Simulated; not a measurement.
# K2AlF5, LDA with spin-orbit coupling: a self-consistent calculation at fixed positions

Program: an electronic-structure code (development build), plane waves with its own PAW datasets. The cell matches entry 1000479 of the Crystallography Open Database, at 1.026 times its volume per atom.

## Input

Lengths are in Å, energies in eV and positions fractional. Keys for the starting density, mixing and convergence are left out.

```yaml
crystal:
  lattice:
    - [6.01610849, 0.0, 0.0]
    - [0.0, 6.01610849, 0.0]
    - [0.0, 0.0, 3.73069326]
  atoms:
    - { symbol: K, position: [0.0, 0.5, 0.5] }
    - { symbol: K, position: [0.5, 0.0, 0.5] }
    - { symbol: Al, position: [0.0, 0.0, 0.0] }
    - { symbol: F, position: [0.0, 0.0, 0.5] }
    - { symbol: F, position: [0.219, 0.219, 0.0] }
    - { symbol: F, position: [0.781, 0.219, 0.0] }
    - { symbol: F, position: [0.781, 0.781, 0.0] }
    - { symbol: F, position: [0.219, 0.781, 0.0] }
kpoints:
  mp_grid: { grid: [3, 3, 5], shift: [0.5, 0.5, 0.5] }
magnetization:
  noncollinear: true
  spin_orbit: true
scf:
  occupations: { method: fermi_dirac, width: 0.1297 }
hamiltonian:
  pseudopotentials: { kind: paw_fr }
  xc: lda
basis:
  ecutwfc: 420
```

## Result

- Free energy: -7486.3139 eV per cell, -935.7892 eV per atom (its zero depends on the PAW datasets)
- Energy extrapolated to zero smearing: -7486.3139 eV per cell
- Valence electrons: 56
- k-points at the start of the run: 9
- Spin: spinor wavefunctions, with every site's spin moment under 0.01 μB

Electrons near each atom are the smooth valence density's integral over a sphere (radii in Å: K 1.40, Al 1.40, F 0.96). The spheres may overlap, only waves up to 11 Å⁻¹ are summed, and the values aren't ionic charges.

| Atom | Electrons |
|---|---|
| K 1 | 7.81 |
| K 2 | 7.81 |
| Al 3 | 3.93 |
| F 4 | 6.77 |
| F 5 | 6.70 |
| F 6 | 6.70 |
| F 7 | 6.70 |
| F 8 | 6.70 |

Long-wave Fourier components of the smooth valence density, as its integral over the cell times exp(-iG·r), in electrons:

| h k l | d, Å | Re | Im |
|---|---|---|---|
| 0 1 0 | 6.016 | 13.6 | 0.00 |
| 1 0 0 | 6.016 | 13.6 | 0.00 |
| 1 1 0 | 4.254 | -4.66 | 0.00 |
| 1 -1 0 | 4.254 | -4.66 | 0.00 |
| 0 0 1 | 3.731 | 7.24 | 0.00 |
| 0 1 1 | 3.171 | -0.79 | 0.00 |
| 0 1 -1 | 3.171 | -0.79 | 0.00 |
| 1 0 1 | 3.171 | -0.79 | 0.00 |
| 1 0 -1 | 3.171 | -0.79 | 0.00 |
| 0 2 0 | 3.008 | -4.47 | 0.00 |
| 2 0 0 | 3.008 | -4.47 | 0.00 |
| 1 1 1 | 2.805 | 5.29 | 0.00 |
| 1 1 -1 | 2.805 | 5.29 | 0.00 |
| 1 -1 1 | 2.805 | 5.29 | 0.00 |

This state isn't known to be the ground state.
